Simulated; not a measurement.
# NiFeO2, HSE06: a self-consistent calculation at fixed positions

Program: an electronic-structure code (development build), plane waves with its own PAW datasets. The cell is a known structure type with other elements put in, at an estimated volume. It was generated, and needn't be a real material.

## Input

Lengths are in Å, energies in eV and positions fractional. Keys for the starting density, mixing and convergence are left out.

```yaml
crystal:
  lattice:
    - [0.764247, -2.910022, 0.0]
    - [0.0, 1.555364, -2.575496]
    - [5.158146, 2.910022, 0.0]
  atoms:
    - { symbol: Ni, position: [0.0, 0.0, 0.0], spin: 2.0 }
    - { symbol: Fe, position: [0.5, 0.5, 0.5], spin: -4.0 }
    - { symbol: O, position: [0.11111, 0.88889, 0.33333] }
    - { symbol: O, position: [0.88889, 0.11111, 0.66667] }
kpoints:
  mp_grid: { grid: [7, 7, 3], shift: [0, 0, 0] }
magnetization:
  spin_polarized: true
scf:
  occupations: { method: fermi_dirac, width: 0.0201 }
hamiltonian:
  pseudopotentials: { kind: paw }
  xc: hse06
basis:
  ecutwfc: 420
```

## Result

- Free energy: -11451.1296 eV per cell, -2862.7824 eV per atom (its zero depends on the PAW datasets)
- Energy extrapolated to zero smearing: -11451.1296 eV per cell
- Valence electrons: 46
- k-points at the start of the run: 44
- Spin: collinear
- Total spin moment of the cell: about -4.0 μB

Electrons near each atom are the smooth valence density's integral over a sphere (radii in Å: Ni 1.38, Fe 1.40, O 0.95). The spheres may overlap, only waves up to 11 Å⁻¹ are summed, and the values aren't ionic charges. The spin moments are the program's own, from other spheres that don't overlap.

| Atom | Electrons | Spin moment, μB |
|---|---|---|
| Ni 1 | 17.67 | 0.88 |
| Fe 2 | 16.08 | -4.01 |
| O 3 | 5.83 | -0.27 |
| O 4 | 5.83 | -0.27 |

Long-wave Fourier components of the smooth valence density, as its integral over the cell times exp(-iG·r), in electrons:

| h k l | d, Å | Re | Im |
|---|---|---|---|
| 0 0 1 | 5.662 | -3.26 | 0.00 |
| 0 0 2 | 2.831 | 19.8 | 0.00 |
| 1 0 0 | 2.575 | 8.52 | 0.00 |
| 0 1 0 | 2.575 | 8.61 | 0.00 |
| 1 -1 -1 | 2.575 | 8.47 | 0.00 |
| 1 0 -1 | 2.491 | 23.5 | 0.00 |
| 1 -1 0 | 2.491 | 23.5 | 0.00 |
| 0 1 1 | 2.491 | 23.6 | 0.00 |
| 1 0 1 | 2.221 | 14.0 | 0.00 |
| 1 -1 -2 | 2.221 | 14.0 | 0.00 |
| 0 1 -1 | 2.221 | 14.1 | 0.00 |
| 1 0 -2 | 2.067 | -3.77 | 0.00 |
| 0 1 2 | 2.067 | -3.70 | 0.00 |
| 1 -1 1 | 2.067 | -3.80 | 0.00 |

This state isn't known to be the ground state. A hybrid can settle in a wrong state on a partly filled d or f shell, so these values are doubtful.
